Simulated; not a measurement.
# Pu3, LDA: a self-consistent calculation at fixed positions

Program: an electronic-structure code (development build), plane waves with its own PAW datasets. The cell is a known structure type with other elements put in, at an estimated volume. It was generated, and needn't be a real material.

## Input

Lengths are in Å, energies in eV and positions fractional. Keys for the starting density, mixing and convergence are left out.

```yaml
crystal:
  lattice:
    - [1.97987089, 3.4292314, 0.0]
    - [-1.97987089, 3.4292314, 0.0]
    - [0.0, -2.28615393, 9.68968398]
  atoms:
    - { symbol: Pu, position: [0.0, 0.0, 0.0] }
    - { symbol: Pu, position: [0.222, 0.222, 0.666] }
    - { symbol: Pu, position: [0.778, 0.778, 0.334] }
kpoints:
  mp_grid: { grid: [5, 5, 2], shift: [0.5, 0.5, 0.0] }
magnetization:
  spin_polarized: false
scf:
  occupations: { method: fermi_dirac }
  lower_state_search: "off"
hamiltonian:
  pseudopotentials: { kind: paw }
  xc: lda
basis:
  ecutwfc: 420
```

## Result

- Free energy: -44020.8330 eV per cell, -14673.6110 eV per atom (its zero depends on the PAW datasets)
- Energy extrapolated to zero smearing: -44019.8718 eV per cell
- Valence electrons: 48
- k-points at the start of the run: 18
- Spin: not polarised

Electrons near each atom are the smooth valence density's integral over a sphere (radii in Å: Pu 1.40). The spheres may overlap, only waves up to 11 Å⁻¹ are summed, and the values aren't ionic charges.

| Atom | Electrons |
|---|---|
| Pu 1 | 13.08 |
| Pu 2 | 13.08 |
| Pu 3 | 13.08 |

Long-wave Fourier components of the smooth valence density, as the integral over the cell of the density times exp(-iG·r), in electrons:

| h k l | d, Å | Re | Im |
|---|---|---|---|
| 0 0 1 | 9.690 | -0.11 | 0.00 |
| 0 0 2 | 4.845 | 0.17 | 0.00 |
| 0 1 0 | 3.406 | 11.5 | 0.00 |
| 1 0 0 | 3.406 | 11.5 | 0.00 |
| 1 1 -1 | 3.406 | 11.5 | 0.00 |
| 0 1 -1 | 3.338 | -7.34 | 0.00 |
| 1 0 -1 | 3.338 | -7.34 | 0.00 |
| 1 1 0 | 3.338 | -7.34 | 0.00 |
| 0 0 3 | 3.230 | 24.2 | 0.00 |
| 0 1 1 | 3.101 | 19.4 | 0.00 |
| 1 0 1 | 3.101 | 19.4 | 0.00 |
| 1 1 -2 | 3.101 | 19.4 | 0.00 |
| 0 1 -2 | 2.954 | 18.4 | 0.00 |
| 1 0 -2 | 2.954 | 18.4 | 0.00 |

This state isn't known to be the ground state.
